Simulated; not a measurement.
# TlBiS2, a composed functional: a self-consistent calculation at fixed positions

Program: an electronic-structure code (development build), plane waves with its own PAW datasets. The cell is strained, with displaced atoms. It was generated, and needn't be a real material.

## Input

Lengths are in Å, energies in eV and positions fractional. Keys for the starting density, mixing and convergence are left out.

```yaml
crystal:
  lattice:
    - [2.073022, 3.433885, -0.044498]
    - [-1.964143, 3.371023, -0.074402]
    - [0.01683, -2.390251, 7.036291]
  atoms:
    - { symbol: Tl, position: [0.491855, 0.50067, 0.493068] }
    - { symbol: Bi, position: [0.017082, 0.012961, 0.009709] }
    - { symbol: S, position: [0.261557, 0.271236, 0.777671] }
    - { symbol: S, position: [0.724512, 0.752794, 0.197887] }
kpoints:
  mp_grid: { grid: [5, 5, 3], shift: [0.5, 0.0, 0.5] }
magnetization:
  spin_polarized: false
scf:
  occupations: { method: fermi_dirac }
  lower_state_search: "off"
hamiltonian:
  pseudopotentials: { kind: paw }
  xc: { exchange: { rpbe: 0.39, slater: 0.61 }, correlation: lyp }
basis:
  ecutwfc: 420
```

## Result

- Free energy: -25082.4056 eV per cell, -6270.6014 eV per atom (its zero depends on the PAW datasets)
- Energy extrapolated to zero smearing: -25082.4039 eV per cell
- Valence electrons: 40
- k-points at the start of the run: 38
- Spin: not polarised

Electrons near each atom are the smooth valence density's integral over a sphere (radii in Å: Tl 1.40, Bi 1.40, S 1.32). The spheres may overlap, only waves up to 11 Å⁻¹ are summed, and the values aren't ionic charges.

| Atom | Electrons |
|---|---|
| Tl 1 | 11.22 |
| Bi 2 | 12.79 |
| S 3 | 5.26 |
| S 4 | 5.38 |

Long-wave Fourier components of the smooth valence density, as its integral over the cell times exp(-iG·r), in electrons:

| h k l | d, Å | Re | Im |
|---|---|---|---|
| 0 0 1 | 6.993 | 4.18 | -1.04 |
| 0 0 2 | 3.496 | 11.2 | -1.26 |
| 1 0 0 | 3.469 | 0.24 | -1.38 |
| 1 1 -1 | 3.375 | 0.46 | -1.09 |
| 0 1 0 | 3.361 | 0.62 | -0.64 |
| 1 0 -1 | 3.341 | 10.2 | -0.14 |
| 0 1 -1 | 3.284 | 10.2 | 0.36 |
| 1 1 0 | 3.201 | 9.84 | -1.03 |
| 1 0 1 | 2.917 | 18.9 | -0.04 |
| 1 1 -2 | 2.900 | 18.9 | -1.66 |
| 0 1 1 | 2.826 | 18.3 | -0.77 |
| 1 0 -2 | 2.703 | -0.77 | 0.51 |
| 0 1 -2 | 2.693 | -0.92 | 1.27 |
| 1 1 1 | 2.597 | -0.98 | -2.25 |

This state isn't known to be the ground state.
